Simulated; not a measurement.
# Rb2Sm2Ag2Se6, PBE: a self-consistent calculation at fixed positions

Program: an electronic-structure code (development build), plane waves with its own PAW datasets. The cell is a known structure type with other elements put in, then strained and with its atoms displaced. It was generated, and needn't be a real material.

## Input

Lengths are in Å, energies in eV and positions fractional. Keys for the starting density, mixing and convergence are left out.

```yaml
crystal:
  lattice:
    - [4.289473, 0.014854, 0.002768]
    - [2.118392, -7.410744, -0.016957]
    - [-0.007117, -0.026589, -11.008181]
  atoms:
    - { symbol: Rb, position: [0.772236, 0.500412, 0.735203] }
    - { symbol: Rb, position: [0.220818, 0.519442, 0.247736] }
    - { symbol: Sm, position: [0.024262, 0.029096, 0.996978] }
    - { symbol: Sm, position: [0.939873, 0.01611, 0.478782] }
    - { symbol: Ag, position: [0.473071, 0.087972, 0.749807] }
    - { symbol: Ag, position: [0.503968, 0.927977, 0.262398] }
    - { symbol: Se, position: [0.13066, 0.876148, 0.763829] }
    - { symbol: Se, position: [0.900562, 0.140896, 0.268751] }
    - { symbol: Se, position: [0.385313, 0.252995, 0.95294] }
    - { symbol: Se, position: [0.603847, 0.720534, 0.454747] }
    - { symbol: Se, position: [0.619366, 0.723352, 0.055147] }
    - { symbol: Se, position: [0.413826, 0.25468, 0.529033] }
kpoints:
  mp_grid: { grid: [4, 3, 2], shift: [0.0, 0.5, 0.5] }
magnetization:
  spin_polarized: false
scf:
  occupations: { method: fermi_dirac }
  lower_state_search: "off"
hamiltonian:
  pseudopotentials: { kind: paw }
  xc: pbe
basis:
  ecutwfc: 420
```

## Result

- Free energy: -71022.7503 eV per cell, -5918.5625 eV per atom (its zero depends on the PAW datasets)
- Energy extrapolated to zero smearing: -71022.0226 eV per cell
- Valence electrons: 184
- k-points at the start of the run: 12
- Spin: not polarised

Electrons near each atom are the smooth valence density's integral over a sphere (radii in Å: Rb 1.40, Sm 1.40, Ag 1.40, Se 1.40). The spheres may overlap, only waves up to 11 Å⁻¹ are summed, and the values aren't ionic charges.

| Atom | Electrons |
|---|---|
| Rb 1 | 7.45 |
| Rb 2 | 7.46 |
| Sm 3 | 13.68 |
| Sm 4 | 13.83 |
| Ag 5 | 18.11 |
| Ag 6 | 18.09 |
| Se 7 | 15.03 |
| Se 8 | 15.16 |
| Se 9 | 15.11 |
| Se 10 | 14.94 |
| Se 11 | 14.90 |
| Se 12 | 15.05 |

Long-wave Fourier components of the smooth valence density, as its integral over the cell times exp(-iG·r), in electrons:

| h k l | d, Å | Re | Im |
|---|---|---|---|
| 0 0 1 | 11.008 | -3.17 | -3.96 |
| 0 1 0 | 7.418 | 57.5 | -5.99 |
| 0 1 1 | 6.166 | 11.1 | 1.06 |
| 0 1 -1 | 6.138 | -12.0 | 0.41 |
| 0 0 2 | 5.504 | -1.17 | 12.2 |
| 0 1 2 | 4.431 | -10.4 | 6.57 |
| 0 1 -2 | 4.410 | -18.6 | -14.7 |
| 1 0 0 | 4.128 | -28.2 | -0.14 |
| 1 1 0 | 4.113 | -10.1 | -6.22 |
| 1 0 -1 | 3.869 | -13.9 | -7.11 |
| 1 0 1 | 3.862 | 21.6 | -10.2 |
| 1 1 1 | 3.853 | -16.6 | -6.69 |
| 1 1 -1 | 3.853 | 12.3 | -4.70 |
| 0 2 0 | 3.709 | -4.63 | -15.7 |

This state isn't known to be the ground state.
